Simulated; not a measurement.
# O2Pa2Br6, r2SCAN: a self-consistent calculation at fixed positions

Program: an electronic-structure code (development build), plane waves with its own PAW datasets. The cell matches entry 2106490 of the Crystallography Open Database, at 0.999 times its volume per atom.

## Input

Lengths are in Å, energies in eV and positions fractional. Keys for the starting density, mixing and convergence are left out.

```yaml
crystal:
  lattice:
    - [0.0, 3.870051, 0.0]
    - [8.453428, -1.935026, 0.0]
    - [3.746382, 0.0, -8.546665]
  atoms:
    - { symbol: O, position: [0.731, 0.462, 0.579] }
    - { symbol: O, position: [0.269, 0.538, 0.421] }
    - { symbol: Pa, position: [0.196, 0.392, 0.6849] }
    - { symbol: Pa, position: [0.804, 0.608, 0.3151] }
    - { symbol: Br, position: [0.33, 0.66, 0.7505] }
    - { symbol: Br, position: [0.67, 0.34, 0.2495] }
    - { symbol: Br, position: [0.6169, 0.2338, 0.9341] }
    - { symbol: Br, position: [0.3831, 0.7662, 0.0659] }
    - { symbol: Br, position: [0.0479, 0.0958, 0.6497] }
    - { symbol: Br, position: [0.9521, 0.9042, 0.3503] }
kpoints:
  mp_grid: { grid: [5, 3, 2], shift: [0.0, 0.0, 0.5] }
magnetization:
  spin_polarized: false
scf:
  occupations: { method: fermi_dirac }
  lower_state_search: "off"
hamiltonian:
  pseudopotentials: { kind: paw }
  xc: r2scan
basis:
  ecutwfc: 500
```

## Result

- Free energy: -45226.7539 eV per cell, -4522.6754 eV per atom (its zero depends on the PAW datasets)
- Energy extrapolated to zero smearing: -45226.7539 eV per cell
- Valence electrons: 80
- k-points at the start of the run: 15
- Spin: not polarised

Electrons near each atom are the smooth valence density's integral over a sphere (radii in Å: O 0.95, Pa 1.40, Br 1.40). The spheres may overlap, only waves up to 11 Å⁻¹ are summed, and the values aren't ionic charges.

| Atom | Electrons |
|---|---|
| O 1 | 5.87 |
| O 2 | 5.87 |
| Pa 3 | 9.85 |
| Pa 4 | 9.85 |
| Br 5 | 6.17 |
| Br 6 | 6.17 |
| Br 7 | 6.13 |
| Br 8 | 6.13 |
| Br 9 | 6.13 |
| Br 10 | 6.13 |

Long-wave Fourier components of the smooth valence density, as its integral over the cell times exp(-iG·r), in electrons:

| h k l | d, Å | Re | Im |
|---|---|---|---|
| 0 0 1 | 8.547 | -14.9 | 0.00 |
| 0 1 0 | 7.742 | -23.1 | 0.00 |
| 0 1 1 | 7.405 | 25.1 | 0.00 |
| 0 1 -1 | 4.850 | -0.57 | 0.00 |
| 0 1 2 | 4.604 | -1.40 | 0.00 |
| 0 0 2 | 4.273 | -10.2 | 0.00 |
| 0 2 1 | 4.220 | -18.7 | 0.00 |
| 0 2 0 | 3.871 | 3.32 | 0.00 |
| 1 0 0 | 3.755 | 0.94 | 0.00 |
| 1 -1 0 | 3.755 | 0.94 | 0.00 |
| 0 2 2 | 3.702 | 7.23 | 0.00 |
| 1 -1 -1 | 3.568 | 2.23 | 0.00 |
| 1 0 1 | 3.568 | 2.23 | 0.00 |
| 1 0 -1 | 3.321 | -19.5 | 0.00 |

This state isn't known to be the ground state.
